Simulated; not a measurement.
# Sb2Be2K2, a composed functional: a self-consistent calculation at fixed positions

Program: an electronic-structure code (development build), plane waves with its own PAW datasets. The cell is a known structure type with other elements put in, at an estimated volume. It was generated, and needn't be a real material.

## Input

Lengths are in Å, energies in eV and positions fractional. Keys for the starting density, mixing and convergence are left out.

```yaml
crystal:
  lattice:
    - [4.512151, 0.0, 0.0]
    - [-2.256075, 3.907638, 0.0]
    - [0.0, 0.0, 10.147984]
  atoms:
    - { symbol: Sb, position: [0.3333, 0.6667, 0.25] }
    - { symbol: Sb, position: [0.6666, 0.3333, 0.75] }
    - { symbol: Be, position: [0.3333, 0.6667, 0.75] }
    - { symbol: Be, position: [0.6666, 0.3333, 0.25] }
    - { symbol: K, position: [0.0, 0.0, 0.0] }
    - { symbol: K, position: [0.0, 0.0, 0.5] }
kpoints:
  mp_grid: { grid: [3, 3, 1], shift: [0, 0, 0] }
magnetization:
  spin_polarized: false
scf:
  occupations: { method: fermi_dirac }
hamiltonian:
  pseudopotentials: { kind: paw }
  xc:
    exchange: hjs_pbesol
    correlation: pbesol
    exx: { coeff: 0.284, omega: 0.255 }
basis:
  ecutwfc: 420
```

## Result

The hybrid ran on the mesh above. Its free energy and density were then corrected to a 5×5×2 mesh, by adding the change that a PBEsol run showed between the two meshes.

- Free energy: -16104.9288 eV per cell, -2684.1548 eV per atom (its zero depends on the PAW datasets)
- Valence electrons: 52
- k-points at the start of the run: 4
- Spin: not polarised

Electrons near each atom are the smooth valence density's integral over a sphere (radii in Å: Sb 1.40, Be 1.31, K 1.40). The spheres may overlap, only waves up to 11 Å⁻¹ are summed, and the values aren't ionic charges.

| Atom | Electrons |
|---|---|
| Sb 1 | 13.17 |
| Sb 2 | 13.17 |
| Be 3 | 1.44 |
| Be 4 | 1.44 |
| K 5 | 7.83 |
| K 6 | 7.83 |

Long-wave Fourier components of the smooth valence density, as its integral over the cell times exp(-iG·r), in electrons:

| h k l | d, Å | Re | Im |
|---|---|---|---|
| 0 0 2 | 5.074 | -13.0 | 0.00 |
| 0 1 0 | 3.908 | 0.61 | 0.00 |
| 1 0 0 | 3.908 | 0.60 | 0.00 |
| 1 -1 0 | 3.908 | 0.60 | 0.00 |
| 0 1 1 | 3.647 | 16.6 | 0.00 |
| 0 1 -1 | 3.647 | -16.6 | 0.00 |
| 1 0 1 | 3.647 | -16.6 | -0.01 |
| 1 0 -1 | 3.647 | 16.6 | 0.01 |
| 1 -1 1 | 3.647 | 16.6 | 0.01 |
| 1 -1 -1 | 3.647 | -16.6 | -0.01 |
| 0 1 2 | 3.096 | 20.0 | 0.00 |
| 0 1 -2 | 3.096 | 20.0 | 0.00 |
| 1 0 2 | 3.096 | 20.0 | 0.00 |
| 1 0 -2 | 3.096 | 20.0 | 0.00 |

This state isn't known to be the ground state.
